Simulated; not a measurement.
# BeAgCs2Cl6, PBE: a self-consistent calculation at fixed positions

Program: an electronic-structure code (development build), plane waves with its own PAW datasets. The cell is a known structure type with other elements put in, then strained and with its atoms displaced. It was generated, and needn't be a real material.

## Input

Lengths are in Å, energies in eV and positions fractional. Keys for the starting density, mixing and convergence are left out.

```yaml
crystal:
  lattice:
    - [-0.025801, 5.421543, 5.36403]
    - [5.378655, 0.013015, 5.325214]
    - [5.40592, 5.409992, -0.01425]
  atoms:
    - { symbol: Be, position: [0.962069, 0.986474, 0.03079] }
    - { symbol: Ag, position: [0.531095, 0.467381, 0.484174] }
    - { symbol: Cs, position: [0.779842, 0.743163, 0.756812] }
    - { symbol: Cs, position: [0.228739, 0.26648, 0.257869] }
    - { symbol: Cl, position: [0.724834, 0.778747, 0.241296] }
    - { symbol: Cl, position: [0.24983, 0.255441, 0.768947] }
    - { symbol: Cl, position: [0.250606, 0.725847, 0.744579] }
    - { symbol: Cl, position: [0.768521, 0.250048, 0.215575] }
    - { symbol: Cl, position: [0.751537, 0.277931, 0.771085] }
    - { symbol: Cl, position: [0.247991, 0.78028, 0.22839] }
kpoints:
  mp_grid: { grid: [3, 3, 3], shift: [0.5, 0.5, 0.0] }
magnetization:
  spin_polarized: false
scf:
  occupations: { method: fermi_dirac }
  lower_state_search: "off"
hamiltonian:
  pseudopotentials: { kind: paw }
  xc: pbe
basis:
  ecutwfc: 420
```

## Result

- Free energy: -25512.5708 eV per cell, -2551.2571 eV per atom (its zero depends on the PAW datasets)
- Energy extrapolated to zero smearing: -25512.4657 eV per cell
- Valence electrons: 81
- k-points at the start of the run: 14
- Spin: not polarised

Electrons near each atom are the smooth valence density's integral over a sphere (radii in Å: Be 1.31, Ag 1.40, Cs 1.40, Cl 1.28). The spheres may overlap, only waves up to 11 Å⁻¹ are summed, and the values aren't ionic charges.

| Atom | Electrons |
|---|---|
| Be 1 | 1.02 |
| Ag 2 | 17.74 |
| Cs 3 | 6.68 |
| Cs 4 | 6.68 |
| Cl 5 | 6.16 |
| Cl 6 | 6.10 |
| Cl 7 | 6.10 |
| Cl 8 | 6.16 |
| Cl 9 | 6.13 |
| Cl 10 | 6.11 |

Long-wave Fourier components of the smooth valence density, as its integral over the cell times exp(-iG·r), in electrons:

| h k l | d, Å | Re | Im |
|---|---|---|---|
| 1 0 0 | 6.252 | -13.4 | 3.35 |
| 0 0 1 | 6.234 | -11.9 | -1.76 |
| 1 1 1 | 6.212 | -16.7 | -1.87 |
| 0 1 0 | 6.191 | -16.3 | -3.46 |
| 1 0 1 | 5.409 | 16.6 | 0.61 |
| 0 1 1 | 5.405 | 15.8 | -0.25 |
| 1 1 0 | 5.351 | 16.4 | -0.34 |
| 1 1 2 | 3.824 | 14.7 | -0.07 |
| 1 -1 0 | 3.823 | 13.1 | -4.25 |
| 1 0 -1 | 3.822 | 14.0 | -3.05 |
| 2 1 1 | 3.813 | 14.4 | 0.09 |
| 0 1 -1 | 3.796 | 14.6 | 3.80 |
| 1 2 1 | 3.784 | 13.4 | -0.20 |
| 1 -1 -1 | 3.267 | -14.9 | 6.42 |

This state isn't known to be the ground state.
